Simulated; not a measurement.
# Sr3O7Ti2, a composed functional: a self-consistent calculation at fixed positions

Program: an electronic-structure code (development build), plane waves with its own PAW datasets. The cell is strained, with displaced atoms. It was generated, and needn't be a real material.

## Input

Lengths are in Å, energies in eV and positions fractional. Keys for the starting density, mixing and convergence are left out.

```yaml
crystal:
  lattice:
    - [-0.007437, 3.942669, -0.032983]
    - [3.943639, -0.007437, -0.02037]
    - [2.02139, 2.053901, -10.246631]
  atoms:
    - { symbol: Sr, position: [0.502634, 0.511625, 0.994117] }
    - { symbol: O, position: [0.990548, 0.997942, 0.997724] }
    - { symbol: Sr, position: [0.335226, 0.354392, 0.359144] }
    - { symbol: Sr, position: [0.69875, 0.714256, 0.622392] }
    - { symbol: O, position: [0.193729, 0.194417, 0.622197] }
    - { symbol: O, position: [0.801034, 0.817857, 0.381245] }
    - { symbol: O, position: [0.581567, 0.091439, 0.796899] }
    - { symbol: O, position: [0.092254, 0.585051, 0.808071] }
    - { symbol: O, position: [0.402685, 0.896322, 0.187064] }
    - { symbol: O, position: [0.893458, 0.393938, 0.197144] }
    - { symbol: Ti, position: [0.085383, 0.088005, 0.815655] }
    - { symbol: Ti, position: [0.898759, 0.919219, 0.192024] }
kpoints:
  mp_grid: { grid: [5, 5, 2], shift: [0.5, 0.0, 0.5] }
magnetization:
  spin_polarized: false
scf:
  occupations: { method: fermi_dirac }
  lower_state_search: "off"
hamiltonian:
  pseudopotentials: { kind: paw }
  xc: { exchange: r2scan, correlation: pbesol }
basis:
  ecutwfc: 500
```

## Result

- Free energy: -19713.5524 eV per cell, -1642.7960 eV per atom (its zero depends on the PAW datasets)
- Energy extrapolated to zero smearing: -19713.5524 eV per cell
- Valence electrons: 96
- k-points at the start of the run: 25
- Spin: not polarised

Electrons near each atom are the smooth valence density's integral over a sphere (radii in Å: Sr 1.40, O 0.95, Ti 1.40). The spheres may overlap, only waves up to 11 Å⁻¹ are summed, and the values aren't ionic charges.

| Atom | Electrons |
|---|---|
| Sr 1 | 8.03 |
| O 2 | 5.82 |
| Sr 3 | 8.07 |
| Sr 4 | 8.05 |
| O 5 | 5.69 |
| O 6 | 5.72 |
| O 7 | 5.79 |
| O 8 | 5.79 |
| O 9 | 5.80 |
| O 10 | 5.81 |
| Ti 11 | 12.03 |
| Ti 12 | 11.94 |

Long-wave Fourier components of the smooth valence density, as its integral over the cell times exp(-iG·r), in electrons:

| h k l | d, Å | Re | Im |
|---|---|---|---|
| 0 0 1 | 10.219 | 10.6 | -0.20 |
| 0 0 2 | 5.109 | -18.6 | 0.58 |
| 1 0 1 | 3.883 | 13.2 | 0.32 |
| 0 1 1 | 3.880 | 11.9 | 0.62 |
| 0 1 0 | 3.865 | 12.6 | 0.85 |
| 1 0 0 | 3.859 | 11.3 | 1.62 |
| 1 0 2 | 3.437 | -2.09 | 0.69 |
| 0 1 2 | 3.428 | -3.37 | -0.27 |
| 0 0 3 | 3.406 | -6.14 | 2.32 |
| 0 1 -1 | 3.398 | -1.93 | -1.67 |
| 1 0 -1 | 3.387 | -2.80 | -1.78 |
| 1 0 3 | 2.862 | -13.0 | 1.53 |
| 0 1 3 | 2.853 | -12.6 | -0.38 |
| 0 1 -2 | 2.823 | -11.8 | 3.93 |

This state isn't known to be the ground state.
